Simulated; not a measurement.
# Pb4Cl4F4, a composed functional: a self-consistent calculation at fixed positions

Program: an electronic-structure code (development build), plane waves with its own PAW datasets. The cell is a slab in vacuum. It was generated, and needn't be a real material.

## Input

Lengths are in Å, energies in eV and positions fractional. Keys for the starting density, mixing and convergence are left out.

```yaml
crystal:
  lattice:
    - [5.829726, 0.0, 0.0]
    - [-0.161547, 7.184738, 0.0]
    - [0.0, 0.0, 16.352202]
  atoms:
    - { symbol: Pb, position: [0.11127, 0.206228, 0.135051] }
    - { symbol: Pb, position: [0.64449, 0.241399, 0.309336] }
    - { symbol: Pb, position: [0.647336, 0.786183, 0.140552] }
    - { symbol: Pb, position: [0.117609, 0.791969, 0.322347] }
    - { symbol: Cl, position: [0.158658, 0.660938, 0.144322] }
    - { symbol: Cl, position: [0.707754, 0.682966, 0.314226] }
    - { symbol: Cl, position: [0.626684, 0.388056, 0.139449] }
    - { symbol: Cl, position: [0.112221, 0.330568, 0.320315] }
    - { symbol: F, position: [0.392219, 0.991399, 0.040075] }
    - { symbol: F, position: [0.893578, 0.015259, 0.230543] }
    - { symbol: F, position: [0.859229, 0.995127, 0.041917] }
    - { symbol: F, position: [0.345724, 0.991958, 0.248655] }
kpoints:
  mp_grid: { grid: [3, 3, 1], shift: [0.5, 0.0, 0.0] }
magnetization:
  spin_polarized: false
scf:
  occupations: { method: fermi_dirac }
  lower_state_search: "off"
hamiltonian:
  pseudopotentials: { kind: paw }
  xc: { exchange: rpbe, correlation: lda }
basis:
  ecutwfc: 420
```

## Result

- Free energy: -55768.0455 eV per cell, -4647.3371 eV per atom (its zero depends on the PAW datasets)
- Energy extrapolated to zero smearing: -55768.0343 eV per cell
- Valence electrons: 112
- k-points at the start of the run: 5
- Spin: not polarised

Electrons near each atom are the smooth valence density's integral over a sphere (radii in Å: Pb 1.40, Cl 1.28, F 0.96). The spheres may overlap, only waves up to 11 Å⁻¹ are summed, and the values aren't ionic charges.

| Atom | Electrons |
|---|---|
| Pb 1 | 11.69 |
| Pb 2 | 11.71 |
| Pb 3 | 11.74 |
| Pb 4 | 11.82 |
| Cl 5 | 6.21 |
| Cl 6 | 6.31 |
| Cl 7 | 6.21 |
| Cl 8 | 6.25 |
| F 9 | 6.61 |
| F 10 | 6.72 |
| F 11 | 6.63 |
| F 12 | 6.71 |

Long-wave Fourier components of the smooth valence density, as its integral over the cell times exp(-iG·r), in electrons:

| h k l | d, Å | Re | Im |
|---|---|---|---|
| 0 0 1 | 16.352 | 24.5 | -85.9 |
| 0 0 2 | 8.176 | -33.4 | -17.7 |
| 0 1 0 | 7.185 | 23.4 | 1.61 |
| 0 1 1 | 6.578 | 14.7 | -13.0 |
| 0 1 -1 | 6.578 | 12.9 | 13.7 |
| 1 0 0 | 5.828 | 5.77 | 3.65 |
| 1 0 1 | 5.490 | 0.69 | -3.97 |
| 1 0 -1 | 5.490 | -4.93 | 6.86 |
| 0 0 3 | 5.451 | 9.69 | -2.40 |
| 0 1 2 | 5.397 | 1.15 | -6.93 |
| 0 1 -2 | 5.397 | 0.34 | 8.14 |
| 1 0 2 | 4.746 | -2.36 | 1.04 |
| 1 0 -2 | 4.746 | -4.90 | -3.49 |
| 1 -1 0 | 4.577 | 2.90 | -1.94 |

This state isn't known to be the ground state.
